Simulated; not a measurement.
# Zn2Na2In2, r2SCAN: a self-consistent calculation at fixed positions

Program: an electronic-structure code (development build), plane waves with its own PAW datasets. The cell is a known structure type with other elements put in, at an estimated volume. It was generated, and needn't be a real material.

## Input

Lengths are in Å, energies in eV and positions fractional. Keys for the starting density, mixing and convergence are left out.

```yaml
crystal:
  lattice:
    - [4.329025, 0.0, 0.0]
    - [0.0, 4.329025, 0.0]
    - [0.0, 0.0, 7.302792]
  atoms:
    - { symbol: Zn, position: [0.75, 0.25, 0.5] }
    - { symbol: Zn, position: [0.25, 0.75, 0.5] }
    - { symbol: Na, position: [0.25, 0.25, 0.153] }
    - { symbol: Na, position: [0.75, 0.75, 0.847] }
    - { symbol: In, position: [0.25, 0.25, 0.721] }
    - { symbol: In, position: [0.75, 0.75, 0.279] }
kpoints:
  mp_grid: { grid: [4, 4, 3], shift: [0.0, 0.0, 0.5] }
magnetization:
  spin_polarized: false
scf:
  occupations: { method: fermi_dirac }
  lower_state_search: "off"
hamiltonian:
  pseudopotentials: { kind: paw }
  xc: r2scan
basis:
  ecutwfc: 500
```

## Result

- Free energy: -20852.3454 eV per cell, -3475.3909 eV per atom (its zero depends on the PAW datasets)
- Energy extrapolated to zero smearing: -20852.2757 eV per cell
- Valence electrons: 68
- k-points at the start of the run: 12
- Spin: not polarised

Electrons near each atom are the smooth valence density's integral over a sphere (radii in Å: Zn 1.40, Na 1.40, In 1.40). The spheres may overlap, only waves up to 11 Å⁻¹ are summed, and the values aren't ionic charges.

| Atom | Electrons |
|---|---|
| Zn 1 | 11.26 |
| Zn 2 | 11.26 |
| Na 3 | 8.28 |
| Na 4 | 8.28 |
| In 5 | 11.55 |
| In 6 | 11.55 |

Long-wave Fourier components of the smooth valence density, as its integral over the cell times exp(-iG·r), in electrons:

| h k l | d, Å | Re | Im |
|---|---|---|---|
| 0 0 1 | 7.303 | -17.0 | 0.00 |
| 0 1 1 | 3.724 | 5.78 | 0.00 |
| 0 1 -1 | 3.724 | -5.78 | 0.00 |
| 1 0 1 | 3.724 | 5.78 | 0.00 |
| 1 0 -1 | 3.724 | -5.78 | 0.00 |
| 0 0 2 | 3.651 | -2.87 | 0.00 |
| 1 1 0 | 3.061 | -11.7 | 0.00 |
| 1 -1 0 | 3.061 | 11.7 | 0.00 |
| 1 1 1 | 2.823 | -21.1 | 0.00 |
| 1 1 -1 | 2.823 | -21.1 | 0.00 |
| 1 -1 1 | 2.823 | 21.1 | 0.00 |
| 1 -1 -1 | 2.823 | 21.1 | 0.00 |
| 0 1 2 | 2.791 | -17.1 | 0.00 |
| 0 1 -2 | 2.791 | 17.1 | 0.00 |

This state isn't known to be the ground state.
